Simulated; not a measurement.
# I6Tl2P2, r2SCAN: a self-consistent calculation at fixed positions

Program: an electronic-structure code (development build), plane waves with its own PAW datasets. The cell is a known structure type with other elements put in, then strained and with its atoms displaced. It was generated, and needn't be a real material.

## Input

Lengths are in Å, energies in eV and positions fractional. Keys for the starting density, mixing and convergence are left out.

```yaml
crystal:
  lattice:
    - [4.508913, 0.045541, -0.012888]
    - [2.181172, -7.122183, 0.041692]
    - [0.033042, 0.076687, -11.57452]
  atoms:
    - { symbol: I, position: [0.966615, 0.089027, 0.716111] }
    - { symbol: I, position: [0.038088, 0.897421, 0.267999] }
    - { symbol: Tl, position: [0.237399, 0.511788, 0.769837] }
    - { symbol: Tl, position: [0.708071, 0.496185, 0.23853] }
    - { symbol: I, position: [0.613836, 0.687621, 0.961531] }
    - { symbol: I, position: [0.260181, 0.31887, 0.411992] }
    - { symbol: I, position: [0.395559, 0.285408, 0.07077] }
    - { symbol: I, position: [0.63783, 0.743326, 0.547882] }
    - { symbol: P, position: [0.900915, 0.018028, 0.016529] }
    - { symbol: P, position: [0.006348, 0.009256, 0.502124] }
kpoints:
  mp_grid: { grid: [4, 3, 2], shift: [0.0, 0.5, 0.5] }
magnetization:
  spin_polarized: false
scf:
  occupations: { method: cold, width: 0.2286 }
  lower_state_search: "off"
hamiltonian:
  pseudopotentials: { kind: paw }
  xc: r2scan
basis:
  ecutwfc: 500
```

## Result

- Free energy: -69603.0700 eV per cell, -6960.3070 eV per atom (its zero depends on the PAW datasets)
- Energy extrapolated to zero smearing: -69603.0464 eV per cell
- Valence electrons: 138
- k-points at the start of the run: 12
- Spin: not polarised

Electrons near each atom are the smooth valence density's integral over a sphere (radii in Å: I 1.40, Tl 1.40, P 1.39). The spheres may overlap, only waves up to 11 Å⁻¹ are summed, and the values aren't ionic charges.

| Atom | Electrons |
|---|---|
| I 1 | 15.08 |
| I 2 | 15.03 |
| Tl 3 | 11.11 |
| Tl 4 | 11.18 |
| I 5 | 15.05 |
| I 6 | 15.04 |
| I 7 | 15.04 |
| I 8 | 15.00 |
| P 9 | 3.87 |
| P 10 | 3.98 |

Long-wave Fourier components of the smooth valence density, as its integral over the cell times exp(-iG·r), in electrons:

| h k l | d, Å | Re | Im |
|---|---|---|---|
| 0 0 1 | 11.574 | -1.82 | -7.63 |
| 0 1 0 | 7.143 | -5.51 | 1.61 |
| 0 1 -1 | 6.115 | -3.14 | -5.12 |
| 0 1 1 | 6.043 | -14.0 | 1.60 |
| 0 0 2 | 5.787 | -0.47 | -2.14 |
| 0 1 -2 | 4.526 | -2.91 | 14.5 |
| 0 1 2 | 4.468 | -7.79 | -2.79 |
| 1 0 0 | 4.324 | -0.54 | -1.43 |
| 1 1 0 | 4.274 | 1.43 | -1.09 |
| 1 0 1 | 4.063 | -16.8 | 6.31 |
| 1 0 -1 | 4.039 | -11.6 | 0.91 |
| 1 1 1 | 4.011 | 10.8 | 5.62 |
| 1 1 -1 | 4.008 | 0.40 | 2.37 |
| 0 0 3 | 3.858 | 11.7 | -4.80 |

This state isn't known to be the ground state.
